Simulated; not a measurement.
# Cr2As2, PBE: a self-consistent calculation at fixed positions

Program: an electronic-structure code (development build), plane waves with its own PAW datasets. The cell is a known structure type with other elements put in, at an estimated volume. It was generated, and needn't be a real material.

## Input

Lengths are in Å, energies in eV and positions fractional. Keys for the starting density, mixing and convergence are left out.

```yaml
crystal:
  lattice:
    - [5.16094247, 2.58047124, 2.58047124]
    - [2.58047124, 5.16094247, 2.58047124]
    - [2.58047124, 2.58047124, 5.16094247]
  atoms:
    - { symbol: Cr, position: [0.0, 0.0, 0.0], spin: 3.0 }
    - { symbol: Cr, position: [0.5, 0.5, 0.5], spin: 3.0 }
    - { symbol: As, position: [0.25, 0.25, 0.25] }
    - { symbol: As, position: [0.75, 0.75, 0.75] }
kpoints:
  mp_grid: { grid: [6, 6, 6], shift: [0.5, 0.5, 0.5] }
magnetization:
  spin_polarized: true
scf:
  occupations: { method: fermi_dirac, width: 0.0822 }
hamiltonian:
  pseudopotentials: { kind: paw }
  xc: pbe
basis:
  ecutwfc: 420
```

## Result

- Free energy: -16467.7968 eV per cell, -4116.9492 eV per atom (its zero depends on the PAW datasets)
- Energy extrapolated to zero smearing: -16467.7743 eV per cell
- Valence electrons: 58
- k-points at the start of the run: 28
- Spin: collinear
- Total spin moment of the cell: about 5.9 μB

Electrons near each atom are the smooth valence density's integral over a sphere (radii in Å: Cr 1.40, As 1.40). The spheres may overlap, only waves up to 11 Å⁻¹ are summed, and the values aren't ionic charges. The spin moments are the program's own, from other spheres that don't overlap.

| Atom | Electrons | Spin moment, μB |
|---|---|---|
| Cr 1 | 13.25 | 2.88 |
| Cr 2 | 13.25 | 2.88 |
| As 3 | 14.24 | -0.16 |
| As 4 | 14.24 | -0.16 |

Long-wave Fourier components of the smooth valence density, as the integral over the cell of the density times exp(-iG·r), in electrons:

| h k l | d, Å | Re | Im |
|---|---|---|---|
| 2 2 2 | 2.980 | -1.39 | 0.00 |
| 1 1 0 | 2.980 | -1.39 | 0.00 |
| 0 1 1 | 2.980 | -1.39 | 0.00 |
| 1 0 1 | 2.980 | -1.39 | 0.00 |
| 1 1 2 | 2.580 | 34.8 | 0.00 |
| 1 2 1 | 2.580 | 34.8 | 0.00 |
| 2 1 1 | 2.580 | 34.8 | 0.00 |
| 2 3 3 | 1.825 | 24.9 | 0.00 |
| 3 2 3 | 1.825 | 24.9 | 0.00 |
| 3 3 2 | 1.825 | 24.9 | 0.00 |
| 0 1 -1 | 1.825 | 24.9 | 0.00 |
| 1 0 -1 | 1.825 | 24.9 | 0.00 |
| 1 -1 0 | 1.825 | 24.9 | 0.00 |
| 3 3 4 | 1.556 | -1.01 | 0.00 |

This state isn't known to be the ground state.
